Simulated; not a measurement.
# YRe2Si2, PBE0: a self-consistent calculation at fixed positions

Program: an electronic-structure code (development build), plane waves with its own PAW datasets. The cell is a known structure type with other elements put in, then strained and with its atoms displaced. It was generated, and needn't be a real material.

## Input

Lengths are in Å, energies in eV and positions fractional. Keys for the starting density, mixing and convergence are left out.

```yaml
crystal:
  lattice:
    - [0.02693, 4.05058, 0.01718]
    - [4.092072, 0.02693, 0.02987]
    - [2.022974, 2.017747, -5.010432]
  atoms:
    - { symbol: "Y", position: [0.966793, 0.062935, 0.97174] }
    - { symbol: Re, position: [0.77728, 0.239408, 0.518641] }
    - { symbol: Re, position: [0.200322, 0.711835, 0.560622] }
    - { symbol: Si, position: [0.357359, 0.387967, 0.249932] }
    - { symbol: Si, position: [0.616178, 0.701417, 0.773119] }
kpoints:
  mp_grid: { grid: [3, 3, 2], shift: [0, 0, 0] }
magnetization:
  spin_polarized: false
scf:
  occupations: { method: methfessel_paxton, width: 0.021 }
hamiltonian:
  pseudopotentials: { kind: paw }
  xc: pbe0
basis:
  ecutwfc: 420
```

## Result

The hybrid ran on the mesh above. Its free energy and density were then corrected to a 5×5×4 mesh, by adding the change that a PBE run showed between the two meshes.

- Free energy: -26857.1521 eV per cell, -5371.4304 eV per atom (its zero depends on the PAW datasets)
- Valence electrons: 49
- k-points at the start of the run: 10
- Spin: not polarised

Electrons near each atom are the smooth valence density's integral over a sphere (radii in Å: Y 1.40, Re 1.40, Si 1.40). The spheres may overlap, only waves up to 11 Å⁻¹ are summed, and the values aren't ionic charges.

| Atom | Electrons |
|---|---|
| Y 1 | 9.01 |
| Re 2 | 14.12 |
| Re 3 | 14.03 |
| Si 4 | 3.95 |
| Si 5 | 4.63 |

Long-wave Fourier components of the smooth valence density, as its integral over the cell times exp(-iG·r), in electrons:

| h k l | d, Å | Re | Im |
|---|---|---|---|
| 0 0 1 | 5.033 | -14.7 | 7.36 |
| 0 1 0 | 3.810 | 2.43 | -2.29 |
| 0 1 1 | 3.771 | 2.50 | -0.24 |
| 1 0 0 | 3.768 | 8.93 | 1.55 |
| 1 0 1 | 3.747 | 1.12 | 2.90 |
| 1 1 1 | 2.897 | -8.72 | -0.21 |
| 1 -1 0 | 2.860 | -9.54 | 4.90 |
| 0 1 -1 | 2.613 | 7.52 | -1.43 |
| 1 0 -1 | 2.595 | 0.45 | -1.33 |
| 0 1 2 | 2.576 | 7.09 | -1.31 |
| 1 0 2 | 2.574 | 4.17 | 2.36 |
| 1 1 0 | 2.529 | 15.9 | 2.11 |
| 0 0 2 | 2.517 | 13.8 | -4.48 |
| 1 1 2 | 2.494 | 17.0 | -3.02 |

This state isn't known to be the ground state.
